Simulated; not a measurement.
# OCH4, BLYP: a self-consistent calculation at fixed positions

Program: an electronic-structure code (development build), plane waves with its own PAW datasets. The system is an isolated atom, molecule or cluster in a periodic box.

## Input

Lengths are in Å, energies in eV and positions fractional. Keys for the starting density, mixing and convergence are left out.

```yaml
crystal:
  lattice:
    - [9.233955, 0.0, 0.0]
    - [0.0, 10.253755, 0.0]
    - [0.0, 0.0, 9.129945]
  atoms:
    - { symbol: O, position: [0.447858483, 0.552626526, 0.420477443] }
    - { symbol: C, position: [0.502504301, 0.454612207, 0.516348552] }
    - { symbol: H, position: [0.438779616, 0.625606809, 0.480572822] }
    - { symbol: H, position: [0.542662839, 0.374393191, 0.447661682] }
    - { symbol: H, position: [0.41574127, 0.41110731, 0.576945351] }
    - { symbol: H, position: [0.58425873, 0.494121254, 0.579522557] }
kpoints:
  mp_grid: { grid: [1, 1, 1], shift: [0.0, 0.0, 0.0] }
magnetization:
  spin_polarized: false
scf:
  occupations: { method: fermi_dirac }
  lower_state_search: "off"
hamiltonian:
  pseudopotentials: { kind: paw }
  xc: blyp
basis:
  ecutwfc: 420
```

## Result

- Free energy: -884.5652 eV per cell, -147.4275 eV per atom (its zero depends on the PAW datasets)
- Energy extrapolated to zero smearing: -884.5652 eV per cell
- Valence electrons: 14
- k-points at the start of the run: 1
- Spin: not polarised

Electrons near each atom are the smooth valence density's integral over a sphere (radii in Å: O 0.95, C 1.06, H 0.66). The spheres may overlap, only waves up to 11 Å⁻¹ are summed, and the values aren't ionic charges.

| Atom | Electrons |
|---|---|
| O 1 | 5.99 |
| C 2 | 4.82 |
| H 3 | 1.16 |
| H 4 | 0.88 |
| H 5 | 0.92 |
| H 6 | 0.96 |

Long-wave Fourier components of the smooth valence density, as its integral over the cell times exp(-iG·r), in electrons:

| h k l | d, Å | Re | Im |
|---|---|---|---|
| 0 1 0 | 10.254 | -12.4 | 0.27 |
| 1 0 0 | 9.234 | -12.7 | -1.95 |
| 0 0 1 | 9.130 | -12.3 | -2.11 |
| 1 1 0 | 6.862 | 12.0 | 1.49 |
| 1 -1 0 | 6.862 | 10.5 | 1.95 |
| 0 1 1 | 6.819 | 12.0 | 1.73 |
| 0 1 -1 | 6.819 | 9.66 | -1.98 |
| 1 0 1 | 6.492 | 10.2 | 3.59 |
| 1 0 -1 | 6.492 | 12.0 | -0.32 |
| 1 1 1 | 5.485 | -10.7 | -3.53 |
| 1 1 -1 | 5.485 | -10.3 | 0.82 |
| 1 -1 1 | 5.485 | -7.25 | -2.80 |
| 1 -1 -1 | 5.485 | -11.1 | -0.27 |
| 0 2 0 | 5.127 | 8.43 | -0.70 |

This state isn't known to be the ground state.
